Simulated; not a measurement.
# O2Cl2Ge2, r2SCAN: a self-consistent calculation at fixed positions

Program: an electronic-structure code (development build), plane waves with its own PAW datasets. The cell is a known structure type with other elements put in, then strained and with its atoms displaced. It was generated, and needn't be a real material.

## Input

Lengths are in Å, energies in eV and positions fractional. Keys for the starting density, mixing and convergence are left out.

```yaml
crystal:
  lattice:
    - [3.877481, -0.028052, 0.007522]
    - [-0.024903, 3.414367, 0.001048]
    - [0.015983, 0.002509, 8.121253]
  atoms:
    - { symbol: O, position: [0.733981, 0.75615, 0.937927] }
    - { symbol: O, position: [0.234125, 0.250686, 0.047733] }
    - { symbol: Cl, position: [0.271493, 0.245518, 0.664162] }
    - { symbol: Cl, position: [0.763298, 0.775319, 0.32719] }
    - { symbol: Ge, position: [0.241468, 0.719787, 0.883851] }
    - { symbol: Ge, position: [0.758541, 0.26543, 0.113451] }
kpoints:
  mp_grid: { grid: [5, 5, 3], shift: [0.0, 0.5, 0.5] }
magnetization:
  spin_polarized: false
scf:
  occupations: { method: fermi_dirac }
  lower_state_search: "off"
hamiltonian:
  pseudopotentials: { kind: paw }
  xc: r2scan
total_charge: 1
basis:
  ecutwfc: 500
```

## Result

- Free energy: -11916.1600 eV per cell, -1986.0267 eV per atom (its zero depends on the PAW datasets)
- Energy extrapolated to zero smearing: -11916.1222 eV per cell
- Valence electrons: 53
- k-points at the start of the run: 38
- Spin: not polarised

Electrons near each atom are the smooth valence density's integral over a sphere (radii in Å: O 0.95, Cl 1.28, Ge 1.40). The spheres may overlap, only waves up to 11 Å⁻¹ are summed, and the values aren't ionic charges.

| Atom | Electrons |
|---|---|
| O 1 | 5.65 |
| O 2 | 5.67 |
| Cl 3 | 6.07 |
| Cl 4 | 6.08 |
| Ge 5 | 12.90 |
| Ge 6 | 12.88 |

Long-wave Fourier components of the smooth valence density, as its integral over the cell times exp(-iG·r), in electrons:

| h k l | d, Å | Re | Im |
|---|---|---|---|
| 0 0 1 | 8.121 | 24.0 | 0.50 |
| 0 0 2 | 4.061 | 5.56 | 0.46 |
| 1 0 0 | 3.877 | 0.91 | 0.06 |
| 1 0 1 | 3.504 | 18.3 | -0.91 |
| 1 0 -1 | 3.494 | -16.4 | 1.27 |
| 0 1 0 | 3.414 | -1.96 | -0.21 |
| 0 1 1 | 3.148 | -11.5 | -1.12 |
| 0 1 -1 | 3.147 | 7.04 | 0.81 |
| 1 0 2 | 2.810 | 7.95 | -0.44 |
| 1 0 -2 | 2.799 | -7.48 | -0.47 |
| 0 0 3 | 2.707 | 0.01 | 0.78 |
| 0 1 2 | 2.614 | -27.4 | -1.39 |
| 0 1 -2 | 2.612 | 26.4 | -0.64 |
| 1 -1 0 | 2.581 | -4.10 | 1.57 |

This state isn't known to be the ground state.
